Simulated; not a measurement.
# Se4Al2Zn, a composed functional: a self-consistent calculation at fixed positions

Program: an electronic-structure code (development build), plane waves with its own PAW datasets. The cell is a known structure type with other elements put in, then strained and with its atoms displaced. It was generated, and needn't be a real material.

## Input

Lengths are in Å, energies in eV and positions fractional. Keys for the starting density, mixing and convergence are left out.

```yaml
crystal:
  lattice:
    - [0.001815, 5.495913, -0.000295]
    - [5.498557, 0.001815, -0.000278]
    - [2.750463, 2.749159, -5.493299]
  atoms:
    - { symbol: Se, position: [0.339807, 0.382474, 0.745635] }
    - { symbol: Se, position: [0.610432, 0.096741, 0.255849] }
    - { symbol: Se, position: [0.907199, 0.866955, 0.747577] }
    - { symbol: Se, position: [0.12668, 0.645704, 0.263629] }
    - { symbol: Al, position: [0.757497, 0.250836, 0.495615] }
    - { symbol: Zn, position: [0.003181, 0.999951, 0.995677] }
    - { symbol: Al, position: [0.501849, 0.504441, 0.001565] }
kpoints:
  mp_grid: { grid: [2, 2, 2], shift: [0, 0, 0] }
magnetization:
  spin_polarized: false
scf:
  occupations: { method: fermi_dirac }
hamiltonian:
  pseudopotentials: { kind: paw }
  xc:
    exchange: pbe
    correlation: pbe
    exx: { coeff: 0.485, omega: 0.15 }
basis:
  ecutwfc: 420
```

## Result

The hybrid ran on the mesh above. Its free energy and density were then corrected to a 4×4×4 mesh, by adding the change that a PBE run showed between the two meshes.

- Free energy: -26290.3062 eV per cell, -3755.7580 eV per atom (its zero depends on the PAW datasets)
- Valence electrons: 82
- k-points at the start of the run: 8
- Spin: not polarised

Electrons near each atom are the smooth valence density's integral over a sphere (radii in Å: Se 1.40, Al 1.40, Zn 1.40). The spheres may overlap, only waves up to 11 Å⁻¹ are summed, and the values aren't ionic charges.

| Atom | Electrons |
|---|---|
| Se 1 | 15.17 |
| Se 2 | 15.17 |
| Se 3 | 15.20 |
| Se 4 | 15.18 |
| Al 5 | 2.01 |
| Zn 6 | 11.64 |
| Al 7 | 2.05 |

Long-wave Fourier components of the smooth valence density, as its integral over the cell times exp(-iG·r), in electrons:

| h k l | d, Å | Re | Im |
|---|---|---|---|
| 0 0 1 | 5.493 | 8.19 | 0.28 |
| 0 1 1 | 4.917 | 11.2 | -2.64 |
| 0 1 0 | 4.917 | 10.7 | 2.57 |
| 1 0 1 | 4.915 | 11.4 | 4.47 |
| 1 0 0 | 4.915 | 12.0 | -3.82 |
| 1 1 1 | 3.888 | 9.08 | -0.69 |
| 1 -1 0 | 3.886 | 8.66 | -0.38 |
| 1 1 2 | 3.174 | 9.71 | -44.0 |
| 1 1 0 | 3.174 | 8.10 | 44.3 |
| 1 -1 1 | 3.172 | 10.2 | 44.5 |
| 1 -1 -1 | 3.172 | 11.2 | -44.8 |
| 0 1 2 | 3.048 | 5.29 | -3.16 |
| 0 1 -1 | 3.048 | 6.84 | 2.71 |
| 1 0 2 | 3.048 | 6.14 | 5.29 |

This state isn't known to be the ground state.
